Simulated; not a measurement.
# Hf2Fe2Se6, PBE: a self-consistent calculation at fixed positions

Program: an electronic-structure code (development build), plane waves with its own PAW datasets. The cell is a known structure type with other elements put in, then strained and with its atoms displaced. It was generated, and needn't be a real material.

## Input

Lengths are in Å, energies in eV and positions fractional. Keys for the starting density, mixing and convergence are left out.

```yaml
crystal:
  lattice:
    - [3.732911, -0.043495, -0.004188]
    - [1.933775, -6.161789, 0.052948]
    - [0.009681, 0.082206, -8.848925]
  atoms:
    - { symbol: Hf, position: [0.762544, 0.483186, 0.751048] }
    - { symbol: Hf, position: [0.253583, 0.501654, 0.252092] }
    - { symbol: Fe, position: [0.001574, 0.994965, 0.99872] }
    - { symbol: Fe, position: [0.001167, 0.990721, 0.504297] }
    - { symbol: Se, position: [0.357838, 0.280975, 0.945906] }
    - { symbol: Se, position: [0.643638, 0.711699, 0.447336] }
    - { symbol: Se, position: [0.644667, 0.71022, 0.055407] }
    - { symbol: Se, position: [0.353343, 0.285864, 0.560803] }
    - { symbol: Se, position: [0.080789, 0.839365, 0.750944] }
    - { symbol: Se, position: [0.919229, 0.16676, 0.253812] }
kpoints:
  mp_grid: { grid: [5, 3, 2], shift: [0.5, 0.0, 0.5] }
magnetization:
  spin_polarized: false
scf:
  occupations: { method: fermi_dirac }
  lower_state_search: "off"
hamiltonian:
  pseudopotentials: { kind: paw }
  xc: pbe
basis:
  ecutwfc: 420
```

## Result

- Free energy: -73224.1645 eV per cell, -7322.4165 eV per atom (its zero depends on the PAW datasets)
- Energy extrapolated to zero smearing: -73224.0431 eV per cell
- Valence electrons: 180
- k-points at the start of the run: 15
- Spin: not polarised

Electrons near each atom are the smooth valence density's integral over a sphere (radii in Å: Hf 1.40, Fe 1.40, Se 1.40). The spheres may overlap, only waves up to 11 Å⁻¹ are summed, and the values aren't ionic charges.

| Atom | Electrons |
|---|---|
| Hf 1 | 23.72 |
| Hf 2 | 23.71 |
| Fe 3 | 15.59 |
| Fe 4 | 15.58 |
| Se 5 | 15.05 |
| Se 6 | 15.07 |
| Se 7 | 15.04 |
| Se 8 | 15.08 |
| Se 9 | 15.16 |
| Se 10 | 15.14 |

Long-wave Fourier components of the smooth valence density, as its integral over the cell times exp(-iG·r), in electrons:

| h k l | d, Å | Re | Im |
|---|---|---|---|
| 0 0 1 | 8.848 | -0.29 | 1.16 |
| 0 1 0 | 6.138 | -15.0 | -1.39 |
| 0 1 -1 | 5.087 | 3.08 | -1.68 |
| 0 1 1 | 5.001 | -2.48 | 0.82 |
| 0 0 2 | 4.424 | -1.13 | -0.09 |
| 0 1 -2 | 3.620 | 42.5 | 4.02 |
| 1 1 0 | 3.594 | 16.7 | -0.06 |
| 0 1 2 | 3.558 | 42.2 | 3.38 |
| 1 0 0 | 3.549 | 17.3 | -0.29 |
| 1 1 -1 | 3.333 | -13.1 | -0.40 |
| 1 1 1 | 3.326 | 12.6 | -0.38 |
| 1 0 1 | 3.302 | -13.3 | 2.23 |
| 1 0 -1 | 3.285 | 12.4 | -1.80 |
| 0 2 0 | 3.069 | 7.89 | 4.44 |

This state isn't known to be the ground state.
